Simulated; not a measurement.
# Se4I4As4, PBEsol: a self-consistent calculation at fixed positions

Program: an electronic-structure code (development build), plane waves with its own PAW datasets. The cell matches entry 1530126 of the Crystallography Open Database, at 0.998 times its volume per atom.

## Input

Lengths are in Å, energies in eV and positions fractional. Keys for the starting density, mixing and convergence are left out.

```yaml
crystal:
  lattice:
    - [8.83314926, 0.0, 0.0]
    - [0.0, 4.1862272, 0.0]
    - [-0.6593033, 0.0, 9.74625446]
  atoms:
    - { symbol: Se, position: [0.097, 0.0389, 0.1814] }
    - { symbol: Se, position: [0.403, 0.5389, 0.3186] }
    - { symbol: Se, position: [0.903, 0.9611, 0.8186] }
    - { symbol: Se, position: [0.597, 0.4611, 0.6814] }
    - { symbol: I, position: [0.2758, 0.4894, 0.9181] }
    - { symbol: I, position: [0.2242, 0.9894, 0.5819] }
    - { symbol: I, position: [0.7242, 0.5106, 0.0819] }
    - { symbol: I, position: [0.7758, 0.0106, 0.4181] }
    - { symbol: As, position: [0.3579, 0.1378, 0.1392] }
    - { symbol: As, position: [0.1421, 0.6378, 0.3608] }
    - { symbol: As, position: [0.6421, 0.8622, 0.8608] }
    - { symbol: As, position: [0.8579, 0.3622, 0.6392] }
kpoints:
  mp_grid: { grid: [2, 4, 2], shift: [0.5, 0.0, 0.5] }
magnetization:
  spin_polarized: false
scf:
  occupations: { method: fermi_dirac }
  lower_state_search: "off"
hamiltonian:
  pseudopotentials: { kind: paw }
  xc: pbesol
basis:
  ecutwfc: 420
```

## Result

- Free energy: -70679.8239 eV per cell, -5889.9853 eV per atom (its zero depends on the PAW datasets)
- Energy extrapolated to zero smearing: -70679.8237 eV per cell
- Valence electrons: 192
- k-points at the start of the run: 6
- Spin: not polarised

Electrons near each atom are the smooth valence density's integral over a sphere (radii in Å: Se 1.40, I 1.40, As 1.40). The spheres may overlap, only waves up to 11 Å⁻¹ are summed, and the values aren't ionic charges.

| Atom | Electrons |
|---|---|
| Se 1 | 14.99 |
| Se 2 | 14.99 |
| Se 3 | 14.99 |
| Se 4 | 14.99 |
| I 5 | 15.05 |
| I 6 | 15.05 |
| I 7 | 15.05 |
| I 8 | 15.05 |
| As 9 | 13.88 |
| As 10 | 13.88 |
| As 11 | 13.88 |
| As 12 | 13.88 |

Long-wave Fourier components of the smooth valence density, as the integral over the cell of the density times exp(-iG·r), in electrons:

| h k l | d, Å | Re | Im |
|---|---|---|---|
| 1 0 -1 | 6.768 | 23.3 | 0.00 |
| 1 0 1 | 6.328 | -43.2 | 0.00 |
| 0 0 2 | 4.873 | -15.9 | 0.00 |
| 2 0 0 | 4.407 | -41.4 | 0.00 |
| 0 1 1 | 3.846 | -2.98 | 0.00 |
| 0 1 -1 | 3.846 | -2.98 | 0.00 |
| 1 1 0 | 3.781 | 28.4 | 0.00 |
| 1 -1 0 | 3.781 | 28.4 | 0.00 |
| 1 1 -1 | 3.560 | -29.1 | 0.00 |
| 1 -1 -1 | 3.560 | 29.1 | 0.00 |
| 1 1 1 | 3.491 | -14.7 | 0.00 |
| 1 -1 1 | 3.491 | 14.7 | 0.00 |
| 2 0 -2 | 3.384 | -26.2 | 0.00 |
| 0 1 2 | 3.175 | -36.3 | 0.00 |

This state isn't known to be the ground state.
